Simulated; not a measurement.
# Co4Te4F, a composed functional: a self-consistent calculation at fixed positions

Program: an electronic-structure code (development build), plane waves with its own PAW datasets. The cell is a crystal's, with a point defect. It was generated, and needn't be a real material.

## Input

Lengths are in Å, energies in eV and positions fractional. Keys for the starting density, mixing and convergence are left out.

```yaml
crystal:
  lattice:
    - [6.779884, 4.058889, 0.245389]
    - [-2.158252, 3.882724, -0.112774]
    - [0.291698, -0.043698, 7.341702]
  atoms:
    - { symbol: Co, position: [0.173832, 0.525931, 0.006512] }
    - { symbol: Co, position: [0.652684, 0.05153, 0.011068] }
    - { symbol: Co, position: [0.333774, 0.961229, 0.494231] }
    - { symbol: Co, position: [0.855111, 0.476447, 0.48725] }
    - { symbol: Te, position: [0.173677, 0.512252, 0.397078] }
    - { symbol: Te, position: [0.669633, 0.025896, 0.364196] }
    - { symbol: Te, position: [0.344017, 0.995604, 0.861141] }
    - { symbol: Te, position: [0.824136, 0.486066, 0.856673] }
    - { symbol: F, position: [0.445755, 0.611472, 0.145039] }
kpoints:
  mp_grid: { grid: [3, 4, 3], shift: [0.5, 0.0, 0.0] }
magnetization:
  spin_polarized: false
scf:
  occupations: { method: fermi_dirac }
  lower_state_search: "off"
hamiltonian:
  pseudopotentials: { kind: paw }
  xc: { exchange: r2scan, correlation: pbe }
basis:
  ecutwfc: 500
```

## Result

- Free energy: -49302.6137 eV per cell, -5478.0682 eV per atom (its zero depends on the PAW datasets)
- Energy extrapolated to zero smearing: -49302.3840 eV per cell
- Valence electrons: 139
- k-points at the start of the run: 19
- Spin: not polarised

Electrons near each atom are the smooth valence density's integral over a sphere (radii in Å: Co 1.39, Te 1.40, F 0.96). The spheres may overlap, only waves up to 11 Å⁻¹ are summed, and the values aren't ionic charges.

| Atom | Electrons |
|---|---|
| Co 1 | 15.94 |
| Co 2 | 16.09 |
| Co 3 | 16.20 |
| Co 4 | 16.16 |
| Te 5 | 14.07 |
| Te 6 | 14.02 |
| Te 7 | 13.98 |
| Te 8 | 13.97 |
| F 9 | 6.62 |

Long-wave Fourier components of the smooth valence density, as its integral over the cell times exp(-iG·r), in electrons:

| h k l | d, Å | Re | Im |
|---|---|---|---|
| 1 0 0 | 7.886 | -8.37 | -3.83 |
| 0 0 1 | 7.324 | 1.38 | -6.16 |
| 1 0 1 | 5.545 | -9.05 | 5.79 |
| 1 0 -1 | 5.204 | -8.75 | -4.12 |
| 0 1 0 | 4.436 | -5.78 | 1.38 |
| 2 0 0 | 3.943 | -42.3 | 5.71 |
| 1 1 0 | 3.924 | -31.8 | -0.10 |
| 0 1 -1 | 3.884 | -3.81 | -3.17 |
| 1 -1 0 | 3.810 | -61.2 | 4.74 |
| 0 1 1 | 3.710 | 1.20 | 1.22 |
| 0 0 2 | 3.662 | 49.9 | 36.9 |
| 2 0 1 | 3.568 | -20.8 | -24.3 |
| 1 -1 1 | 3.490 | 32.6 | 16.1 |
| 1 1 -1 | 3.480 | -20.8 | 28.3 |

This state isn't known to be the ground state.
